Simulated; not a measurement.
# Ti4Al4, PBE: a self-consistent calculation at fixed positions

Program: an electronic-structure code (development build), plane waves with its own PAW datasets. The cell is strained, with displaced atoms. It was generated, and needn't be a real material.

## Input

Lengths are in Å, energies in eV and positions fractional. Keys for the starting density, mixing and convergence are left out.

```yaml
crystal:
  lattice:
    - [5.520023, 2.777005, -0.001226]
    - [0.006778, 5.540455, -0.001182]
    - [-0.000454, -0.000845, 3.947954]
  atoms:
    - { symbol: Ti, position: [0.013479, 0.993284, 0.997711] }
    - { symbol: Ti, position: [0.004912, 0.492601, 0.99641] }
    - { symbol: Ti, position: [0.49421, 0.258443, 0.005004] }
    - { symbol: Ti, position: [0.491555, 0.758262, 0.999565] }
    - { symbol: Al, position: [0.254983, 0.127442, 0.505677] }
    - { symbol: Al, position: [0.253443, 0.610015, 0.50321] }
    - { symbol: Al, position: [0.752424, 0.367736, 0.492169] }
    - { symbol: Al, position: [0.735232, 0.87593, 0.499701] }
kpoints:
  mp_grid: { grid: [3, 4, 5], shift: [0.0, 0.0, 0.0] }
magnetization:
  spin_polarized: false
scf:
  occupations: { method: fermi_dirac }
  lower_state_search: "off"
hamiltonian:
  pseudopotentials: { kind: paw }
  xc: pbe
basis:
  ecutwfc: 420
```

## Result

- Free energy: -12151.5988 eV per cell, -1518.9499 eV per atom (its zero depends on the PAW datasets)
- Energy extrapolated to zero smearing: -12151.4702 eV per cell
- Valence electrons: 60
- k-points at the start of the run: 31
- Spin: not polarised

Electrons near each atom are the smooth valence density's integral over a sphere (radii in Å: Ti 1.40, Al 1.40). The spheres may overlap, only waves up to 11 Å⁻¹ are summed, and the values aren't ionic charges.

| Atom | Electrons |
|---|---|
| Ti 1 | 11.09 |
| Ti 2 | 11.11 |
| Ti 3 | 11.14 |
| Ti 4 | 11.13 |
| Al 5 | 2.51 |
| Al 6 | 2.47 |
| Al 7 | 2.42 |
| Al 8 | 2.42 |

Long-wave Fourier components of the smooth valence density, as its integral over the cell times exp(-iG·r), in electrons:

| h k l | d, Å | Re | Im |
|---|---|---|---|
| 1 0 0 | 5.517 | -0.29 | -2.11 |
| 1 1 0 | 4.956 | -0.06 | -0.50 |
| 0 1 0 | 4.946 | -0.08 | -0.26 |
| 0 0 1 | 3.948 | 30.5 | 0.08 |
| 1 0 -1 | 3.211 | -0.01 | -2.10 |
| 1 0 1 | 3.210 | 0.17 | -1.07 |
| 1 1 -1 | 3.089 | -0.04 | -0.37 |
| 1 1 1 | 3.087 | 0.46 | -0.57 |
| 0 1 -1 | 3.086 | 0.29 | 0.07 |
| 0 1 1 | 3.085 | -0.25 | 0.03 |
| 2 1 0 | 3.068 | -0.16 | -0.86 |
| 1 -1 0 | 3.061 | -0.18 | -0.25 |
| 1 2 0 | 2.770 | 25.6 | -0.52 |
| 2 0 0 | 2.758 | 25.5 | -0.37 |

This state isn't known to be the ground state.
